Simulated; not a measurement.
# Ba2B4O10Cu2, r2SCAN: a self-consistent calculation at fixed positions

Program: an electronic-structure code (development build), plane waves with its own PAW datasets. The cell is disordered. It was generated, and needn't be a real material.

## Input

Lengths are in Å, energies in eV and positions fractional. Keys for the starting density, mixing and convergence are left out.

```yaml
crystal:
  lattice:
    - [5.908521, -1.52162, 0.857408]
    - [-0.761693, 6.291382, 0.149591]
    - [0.678137, 0.61005, 6.654398]
  atoms:
    - { symbol: Ba, position: [0.524559, 0.382399, 0.483837] }
    - { symbol: Ba, position: [0.863212, 0.109202, 0.758432] }
    - { symbol: B, position: [0.485249, 0.652326, 0.809689] }
    - { symbol: B, position: [0.661018, 0.335172, 0.055556] }
    - { symbol: B, position: [0.930025, 0.621179, 0.649827] }
    - { symbol: B, position: [0.16547, 0.931618, 0.461186] }
    - { symbol: O, position: [0.745031, 0.857179, 0.451977] }
    - { symbol: O, position: [0.462156, 0.888015, 0.457877] }
    - { symbol: O, position: [0.642515, 0.972691, 0.188367] }
    - { symbol: O, position: [0.378424, 0.408912, 0.111007] }
    - { symbol: O, position: [0.864194, 0.71173, 0.139872] }
    - { symbol: O, position: [0.249795, 0.638185, 0.654099] }
    - { symbol: O, position: [0.31914, 0.786159, 0.2558] }
    - { symbol: O, position: [0.380362, 0.850162, 0.975008] }
    - { symbol: O, position: [0.243781, 0.029678, 0.870136] }
    - { symbol: O, position: [0.59812, 0.70312, 0.057564] }
    - { symbol: Cu, position: [0.081903, 0.501141, 0.023957] }
    - { symbol: Cu, position: [0.050944, 0.078136, 0.17704] }
kpoints:
  mp_grid: { grid: [3, 3, 3], shift: [0.5, 0.5, 0.0] }
magnetization:
  spin_polarized: false
scf:
  occupations: { method: fermi_dirac, width: 0.0169 }
  lower_state_search: "off"
hamiltonian:
  pseudopotentials: { kind: paw }
  xc: r2scan
basis:
  ecutwfc: 500
```

## Result

- Free energy: -31462.7509 eV per cell, -1747.9306 eV per atom (its zero depends on the PAW datasets)
- Energy extrapolated to zero smearing: -31462.7449 eV per cell
- Valence electrons: 130
- k-points at the start of the run: 14
- Spin: not polarised

Electrons near each atom are the smooth valence density's integral over a sphere (radii in Å: Ba 1.40, B 1.15, O 0.95, Cu 1.40). The spheres may overlap, only waves up to 11 Å⁻¹ are summed, and the values aren't ionic charges.

| Atom | Electrons |
|---|---|
| Ba 1 | 7.38 |
| Ba 2 | 7.40 |
| B 3 | 2.25 |
| B 4 | 2.10 |
| B 5 | 2.19 |
| B 6 | 2.33 |
| O 7 | 5.41 |
| O 8 | 5.39 |
| O 9 | 5.37 |
| O 10 | 5.47 |
| O 11 | 5.39 |
| O 12 | 5.48 |
| O 13 | 5.36 |
| O 14 | 5.41 |
| O 15 | 5.41 |
| O 16 | 5.39 |
| Cu 17 | 18.27 |
| Cu 18 | 18.24 |

Long-wave Fourier components of the smooth valence density, as the integral over the cell of the density times exp(-iG·r), in electrons:

| h k l | d, Å | Re | Im |
|---|---|---|---|
| 0 0 1 | 6.439 | 28.1 | -23.1 |
| 0 1 0 | 5.809 | 8.03 | 14.6 |
| 1 0 0 | 5.546 | 9.39 | -14.6 |
| 1 -1 0 | 5.131 | 1.86 | 19.0 |
| 1 0 1 | 4.899 | 19.7 | -16.9 |
| 0 1 1 | 4.801 | -7.74 | -12.5 |
| 1 -1 1 | 4.170 | -0.57 | -6.48 |
| 0 1 -1 | 3.949 | -11.3 | 7.42 |
| 1 -1 -1 | 3.872 | -6.47 | 22.3 |
| 1 0 -1 | 3.737 | 17.3 | -6.36 |
| 1 1 1 | 3.428 | -15.0 | -3.71 |
| 1 1 0 | 3.403 | -0.48 | -6.46 |
| 0 0 2 | 3.219 | 11.5 | -23.9 |
| 1 0 2 | 3.177 | -8.80 | -17.9 |

This state isn't known to be the ground state.
